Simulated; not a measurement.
# S8Tl4Au2P2, PBE: a self-consistent calculation at fixed positions

Program: an electronic-structure code (development build), plane waves with its own PAW datasets. The cell is a crystal's, with a point defect. It was generated, and needn't be a real material.

## Input

Lengths are in Å, energies in eV and positions fractional. Keys for the starting density, mixing and convergence are left out.

```yaml
crystal:
  lattice:
    - [6.27912, 0.000245, -0.021398]
    - [0.000253, 6.499358, 0.033264]
    - [-0.628901, 0.045727, 8.968246]
  atoms:
    - { symbol: S, position: [0.881856, 0.492852, 0.232007] }
    - { symbol: S, position: [0.080113, 0.973759, 0.754868] }
    - { symbol: S, position: [0.11637, 0.499921, 0.749538] }
    - { symbol: S, position: [0.847205, 0.023671, 0.220229] }
    - { symbol: S, position: [0.441888, 0.247221, 0.149911] }
    - { symbol: Tl, position: [0.573867, 0.758601, 0.84264] }
    - { symbol: S, position: [0.295766, 0.253811, 0.510178] }
    - { symbol: S, position: [0.703357, 0.757592, 0.489163] }
    - { symbol: Au, position: [0.988765, 0.515894, 0.98811] }
    - { symbol: Au, position: [0.993592, 0.027062, 0.006628] }
    - { symbol: P, position: [0.285449, 0.25017, 0.72378] }
    - { symbol: P, position: [0.706778, 0.739005, 0.2666] }
    - { symbol: Tl, position: [0.763527, 0.259244, 0.539366] }
    - { symbol: Tl, position: [0.20144, 0.73522, 0.45732] }
    - { symbol: Tl, position: [0.558146, 0.261006, 0.845043] }
    - { symbol: S, position: [0.441738, 0.750317, 0.155654] }
kpoints:
  mp_grid: { grid: [3, 3, 2], shift: [0.5, 0.5, 0.0] }
magnetization:
  spin_polarized: false
scf:
  occupations: { method: fermi_dirac }
  lower_state_search: "off"
hamiltonian:
  pseudopotentials: { kind: paw }
  xc: pbe
basis:
  ecutwfc: 420
```

## Result

- Free energy: -80799.5548 eV per cell, -5049.9722 eV per atom (its zero depends on the PAW datasets)
- Energy extrapolated to zero smearing: -80799.4391 eV per cell
- Valence electrons: 148
- k-points at the start of the run: 10
- Spin: not polarised

Electrons near each atom are the smooth valence density's integral over a sphere (radii in Å: S 1.32, Tl 1.40, Au 1.40, P 1.39). The spheres may overlap, only waves up to 11 Å⁻¹ are summed, and the values aren't ionic charges.

| Atom | Electrons |
|---|---|
| S 1 | 5.59 |
| S 2 | 5.35 |
| S 3 | 5.62 |
| S 4 | 5.58 |
| S 5 | 4.92 |
| Tl 6 | 11.17 |
| S 7 | 5.54 |
| S 8 | 5.47 |
| Au 9 | 17.86 |
| Au 10 | 17.94 |
| P 11 | 6.31 |
| P 12 | 6.03 |
| Tl 13 | 11.18 |
| Tl 14 | 11.17 |
| Tl 15 | 11.73 |
| S 16 | 5.56 |

Long-wave Fourier components of the smooth valence density, as the integral over the cell of the density times exp(-iG·r), in electrons:

| h k l | d, Å | Re | Im |
|---|---|---|---|
| 0 0 1 | 8.966 | 21.8 | 11.2 |
| 0 1 0 | 6.499 | -2.14 | -1.42 |
| 1 0 0 | 6.262 | 18.3 | 9.16 |
| 1 0 -1 | 5.320 | 12.0 | 12.1 |
| 0 1 1 | 5.288 | 12.6 | -2.95 |
| 0 1 -1 | 5.237 | -9.13 | 0.40 |
| 1 0 1 | 4.966 | 20.6 | -1.62 |
| 1 1 0 | 4.511 | 4.20 | 2.52 |
| 1 -1 0 | 4.508 | -5.15 | -0.13 |
| 0 0 2 | 4.483 | 22.8 | 8.42 |
| 1 -1 -1 | 4.128 | 7.55 | 0.99 |
| 1 1 -1 | 4.106 | -6.59 | -1.85 |
| 1 1 1 | 3.958 | -10.4 | -4.62 |
| 1 -1 1 | 3.934 | 11.3 | 2.42 |

This state isn't known to be the ground state.
